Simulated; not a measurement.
# PrRh3Ga2, r2SCAN: a self-consistent calculation at fixed positions

Program: an electronic-structure code (development build), plane waves with its own PAW datasets. The cell is a known structure type with other elements put in, then strained and with its atoms displaced. It was generated, and needn't be a real material.

## Input

Lengths are in Å, energies in eV and positions fractional. Keys for the starting density, mixing and convergence are left out.

```yaml
crystal:
  lattice:
    - [5.863202, 0.067728, -0.061122]
    - [-2.872947, 5.300465, 0.002562]
    - [-0.03502, -0.018524, 3.627757]
  atoms:
    - { symbol: Pr, position: [0.007227, 0.978972, 0.98692] }
    - { symbol: Rh, position: [0.469879, 0.98858, 0.49581] }
    - { symbol: Rh, position: [0.505334, 0.510854, 0.547628] }
    - { symbol: Rh, position: [0.964587, 0.476129, 0.520533] }
    - { symbol: Ga, position: [0.39808, 0.691911, 0.992516] }
    - { symbol: Ga, position: [0.649705, 0.348433, 0.036658] }
kpoints:
  mp_grid: { grid: [4, 4, 5], shift: [0.5, 0.5, 0.5] }
magnetization:
  spin_polarized: false
scf:
  occupations: { method: fermi_dirac }
  lower_state_search: standard
hamiltonian:
  pseudopotentials: { kind: paw }
  xc: r2scan
basis:
  ecutwfc: 500
```

## Result

- Free energy: -33777.0850 eV per cell, -5629.5142 eV per atom (its zero depends on the PAW datasets)
- Energy extrapolated to zero smearing: -33776.9005 eV per cell
- Valence electrons: 90
- k-points at the start of the run: 40
- Spin: not polarised

Electrons near each atom are the smooth valence density's integral over a sphere (radii in Å: Pr 1.40, Rh 1.40, Ga 1.40). The spheres may overlap, only waves up to 11 Å⁻¹ are summed, and the values aren't ionic charges.

| Atom | Electrons |
|---|---|
| Pr 1 | 10.27 |
| Rh 2 | 16.29 |
| Rh 3 | 16.54 |
| Rh 4 | 16.19 |
| Ga 5 | 12.61 |
| Ga 6 | 12.58 |

Long-wave Fourier components of the smooth valence density, as its integral over the cell times exp(-iG·r), in electrons:

| h k l | d, Å | Re | Im |
|---|---|---|---|
| 0 1 0 | 5.333 | -15.7 | 2.49 |
| 1 0 0 | 5.186 | -20.9 | 2.91 |
| 1 -1 0 | 5.089 | -11.8 | -3.75 |
| 0 0 1 | 3.627 | -9.66 | 3.70 |
| 1 1 0 | 3.071 | 12.7 | -12.4 |
| 0 1 -1 | 3.013 | 9.38 | 5.47 |
| 1 -2 0 | 3.010 | 12.2 | -2.31 |
| 1 0 -1 | 3.004 | 1.97 | 1.01 |
| 0 1 1 | 2.985 | 4.96 | -1.23 |
| 1 -1 -1 | 2.971 | 13.4 | -2.07 |
| 1 0 1 | 2.941 | 4.71 | 0.56 |
| 1 -1 1 | 2.936 | 8.54 | 4.11 |
| 2 -1 0 | 2.931 | 10.2 | -3.92 |
| 0 2 0 | 2.667 | 23.5 | 6.53 |

This state isn't known to be the ground state.
